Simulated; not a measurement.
# P2Cs4Al, a composed functional: a self-consistent calculation at fixed positions

Program: an electronic-structure code (development build), plane waves with its own PAW datasets. The cell is a known structure type with other elements put in, then strained and with its atoms displaced. It was generated, and needn't be a real material.

## Input

Lengths are in Å, energies in eV and positions fractional. Keys for the starting density, mixing and convergence are left out.

```yaml
crystal:
  lattice:
    - [5.893519, -0.04516, -0.065507]
    - [-2.985869, 5.079209, 0.029294]
    - [-0.072133, -3.377071, 9.034006]
  atoms:
    - { symbol: P, position: [0.068228, 0.158, 0.230285] }
    - { symbol: P, position: [0.969229, 0.877954, 0.757665] }
    - { symbol: Cs, position: [0.386991, 0.791016, 0.118642] }
    - { symbol: Cs, position: [0.610803, 0.247164, 0.84817] }
    - { symbol: Cs, position: [0.1985, 0.380254, 0.625182] }
    - { symbol: Cs, position: [0.792091, 0.592843, 0.395781] }
    - { symbol: Al, position: [0.992287, 0.985712, 0.005636] }
kpoints:
  mp_grid: { grid: [4, 4, 2], shift: [0.0, 0.5, 0.5] }
magnetization:
  spin_polarized: false
scf:
  occupations: { method: methfessel_paxton, width: 0.269 }
  lower_state_search: "off"
hamiltonian:
  pseudopotentials: { kind: paw }
  xc: { exchange: { rpw86: 0.66, pbe: 0.34 }, correlation: pbe }
basis:
  ecutwfc: 420
```

## Result

- Free energy: -24902.0130 eV per cell, -3557.4304 eV per atom (its zero depends on the PAW datasets)
- Energy extrapolated to zero smearing: -24902.0100 eV per cell
- Valence electrons: 49
- k-points at the start of the run: 16
- Spin: not polarised

Electrons near each atom are the smooth valence density's integral over a sphere (radii in Å: P 1.39, Cs 1.40, Al 1.40). The spheres may overlap, only waves up to 11 Å⁻¹ are summed, and the values aren't ionic charges.

| Atom | Electrons |
|---|---|
| P 1 | 4.56 |
| P 2 | 4.47 |
| Cs 3 | 6.70 |
| Cs 4 | 6.71 |
| Cs 5 | 6.70 |
| Cs 6 | 6.69 |
| Al 7 | 2.50 |

Long-wave Fourier components of the smooth valence density, as its integral over the cell times exp(-iG·r), in electrons:

| h k l | d, Å | Re | Im |
|---|---|---|---|
| 0 0 1 | 9.030 | 1.86 | 1.79 |
| 1 -1 0 | 5.053 | 3.66 | -1.43 |
| 0 1 -1 | 4.972 | 2.42 | 1.24 |
| 1 0 0 | 4.954 | 3.21 | -0.71 |
| 1 0 -1 | 4.769 | -5.19 | -1.12 |
| 1 -1 1 | 4.765 | -3.69 | 1.22 |
| 0 1 0 | 4.734 | -1.02 | -1.21 |
| 0 0 2 | 4.515 | -5.42 | -1.10 |
| 1 -1 -1 | 4.123 | -7.93 | -0.05 |
| 0 1 -2 | 4.055 | -6.04 | 4.89 |
| 1 0 1 | 4.014 | -5.48 | -1.01 |
| 1 0 -2 | 3.734 | 10.7 | 1.14 |
| 0 1 1 | 3.694 | 12.6 | 0.35 |
| 1 -1 2 | 3.690 | 11.0 | 0.18 |

This state isn't known to be the ground state.
